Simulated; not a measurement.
# P2S2Er2, HSE06: a self-consistent calculation at fixed positions

Program: an electronic-structure code (development build), plane waves with its own PAW datasets. The cell is a known structure type with other elements put in, at an estimated volume. It was generated, and needn't be a real material.

## Input

Lengths are in Å, energies in eV and positions fractional. Keys for the starting density, mixing and convergence are left out.

```yaml
crystal:
  lattice:
    - [3.841548, 0.0, 0.0]
    - [0.0, 3.841548, 0.0]
    - [0.0, 0.0, 8.040755]
  atoms:
    - { symbol: P, position: [0.0, 0.0, 0.0] }
    - { symbol: P, position: [0.5, 0.5, 0.0] }
    - { symbol: S, position: [0.5, 0.0, 0.65] }
    - { symbol: S, position: [0.0, 0.5, 0.35] }
    - { symbol: Er, position: [0.5, 0.0, 0.265], spin: 3.0 }
    - { symbol: Er, position: [0.0, 0.5, 0.735], spin: 3.0 }
kpoints:
  mp_grid: { grid: [3, 3, 1], shift: [0, 0, 0] }
magnetization:
  spin_polarized: true
scf:
  occupations: { method: fermi_dirac }
hamiltonian:
  pseudopotentials: { kind: paw }
  xc: hse06
basis:
  ecutwfc: 420
```

## Result

The hybrid ran on the mesh above. Its free energy and density were then corrected to a 5×5×3 mesh, by adding the change that a PBE run showed between the two meshes.

- Free energy: -27500.9350 eV per cell, -4583.4892 eV per atom (its zero depends on the PAW datasets)
- Valence electrons: 66
- Spin: collinear
- Total spin moment of the cell: about 6.1 μB

Electrons near each atom are the smooth valence density's integral over a sphere (radii in Å: P 1.39, S 1.32, Er 1.40). The spheres may overlap, only waves up to 11 Å⁻¹ are summed, and the values aren't ionic charges. The spin moments are the program's own, from other spheres that don't overlap.

| Atom | Electrons | Spin moment, μB |
|---|---|---|
| P 1 | 4.41 | -0.01 |
| P 2 | 4.41 | -0.01 |
| S 3 | 5.41 | 0.00 |
| S 4 | 5.41 | 0.00 |
| Er 5 | 19.78 | 3.00 |
| Er 6 | 19.78 | 3.00 |

Long-wave Fourier components of the smooth valence density, as its integral over the cell times exp(-iG·r), in electrons:

| h k l | d, Å | Re | Im |
|---|---|---|---|
| 0 0 1 | 8.041 | -1.53 | 0.00 |
| 0 0 2 | 4.020 | -29.9 | 0.00 |
| 0 1 1 | 3.466 | 0.00 | -25.7 |
| 0 1 -1 | 3.466 | 0.00 | 25.7 |
| 1 0 1 | 3.466 | 0.00 | 25.7 |
| 1 0 -1 | 3.466 | 0.00 | -25.7 |
| 0 1 2 | 2.777 | 0.00 | 0.61 |
| 0 1 -2 | 2.777 | 0.00 | -0.61 |
| 1 0 2 | 2.777 | 0.00 | -0.60 |
| 1 0 -2 | 2.777 | 0.00 | 0.60 |
| 1 1 0 | 2.716 | -28.3 | 0.00 |
| 1 -1 0 | 2.716 | -28.3 | 0.00 |
| 0 0 3 | 2.680 | 13.5 | 0.00 |
| 1 1 1 | 2.574 | 7.03 | 0.00 |

A later search on this cell and these settings reached a lower state, so the state above isn't the ground state. A hybrid can settle in a wrong state on a partly filled d or f shell, so these values are doubtful.
